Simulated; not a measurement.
# S8Pd4, r2SCAN: a self-consistent calculation at fixed positions

Program: an electronic-structure code (development build), plane waves with its own PAW datasets. The cell is a slab in vacuum. It was generated, and needn't be a real material.

## Input

Lengths are in Å, energies in eV and positions fractional. Keys for the starting density, mixing and convergence are left out.

```yaml
crystal:
  lattice:
    - [9.123852, 0.0, 0.0]
    - [-0.077918, -5.509746, 0.0]
    - [0.0, 0.0, 11.684355]
  atoms:
    - { symbol: S, position: [0.632627, 0.130467, 0.230359] }
    - { symbol: S, position: [0.06204, 0.916276, 0.147892] }
    - { symbol: S, position: [0.909334, 0.454393, 0.34565] }
    - { symbol: S, position: [0.327369, 0.600076, 0.256648] }
    - { symbol: S, position: [0.65032, 0.908713, 0.07609] }
    - { symbol: S, position: [0.235091, 0.155791, 0.161322] }
    - { symbol: S, position: [0.743313, 0.674906, 0.325917] }
    - { symbol: S, position: [0.956265, 0.420114, 0.034362] }
    - { symbol: Pd, position: [0.334756, 0.063172, 0.339028] }
    - { symbol: Pd, position: [0.811132, 0.031025, 0.339543] }
    - { symbol: Pd, position: [0.142238, 0.518113, 0.153117] }
    - { symbol: Pd, position: [0.642982, 0.492656, 0.14201] }
kpoints:
  mp_grid: { grid: [2, 3, 1], shift: [0.5, 0.5, 0.0] }
magnetization:
  spin_polarized: false
scf:
  occupations: { method: fermi_dirac }
  lower_state_search: "off"
hamiltonian:
  pseudopotentials: { kind: paw }
  xc: r2scan
basis:
  ecutwfc: 500
```

## Result

- Free energy: -35184.8797 eV per cell, -2932.0733 eV per atom (its zero depends on the PAW datasets)
- Energy extrapolated to zero smearing: -35184.7298 eV per cell
- Valence electrons: 120
- k-points at the start of the run: 3
- Spin: not polarised

Electrons near each atom are the smooth valence density's integral over a sphere (radii in Å: S 1.32, Pd 1.40). The spheres may overlap, only waves up to 11 Å⁻¹ are summed, and the values aren't ionic charges.

| Atom | Electrons |
|---|---|
| S 1 | 5.58 |
| S 2 | 5.37 |
| S 3 | 5.45 |
| S 4 | 5.32 |
| S 5 | 5.20 |
| S 6 | 5.60 |
| S 7 | 5.82 |
| S 8 | 5.11 |
| Pd 9 | 17.02 |
| Pd 10 | 17.67 |
| Pd 11 | 17.85 |
| Pd 12 | 17.20 |

Long-wave Fourier components of the smooth valence density, as its integral over the cell times exp(-iG·r), in electrons:

| h k l | d, Å | Re | Im |
|---|---|---|---|
| 0 0 1 | 11.684 | 14.2 | -91.4 |
| 1 0 0 | 9.123 | 3.65 | 7.19 |
| 1 0 1 | 7.191 | 6.02 | -1.88 |
| 1 0 -1 | 7.191 | 0.57 | -1.93 |
| 0 0 2 | 5.842 | -32.9 | -8.95 |
| 0 1 0 | 5.510 | -2.35 | -6.96 |
| 0 1 1 | 4.984 | -31.5 | 2.67 |
| 0 1 -1 | 4.984 | -20.9 | 3.35 |
| 1 0 2 | 4.920 | -2.53 | 2.66 |
| 1 0 -2 | 4.920 | 11.4 | 5.77 |
| 1 -1 0 | 4.746 | -4.46 | -0.42 |
| 1 1 0 | 4.687 | -10.2 | 2.14 |
| 2 0 0 | 4.561 | -28.0 | -8.08 |
| 1 -1 1 | 4.397 | -3.04 | 3.07 |

This state isn't known to be the ground state.
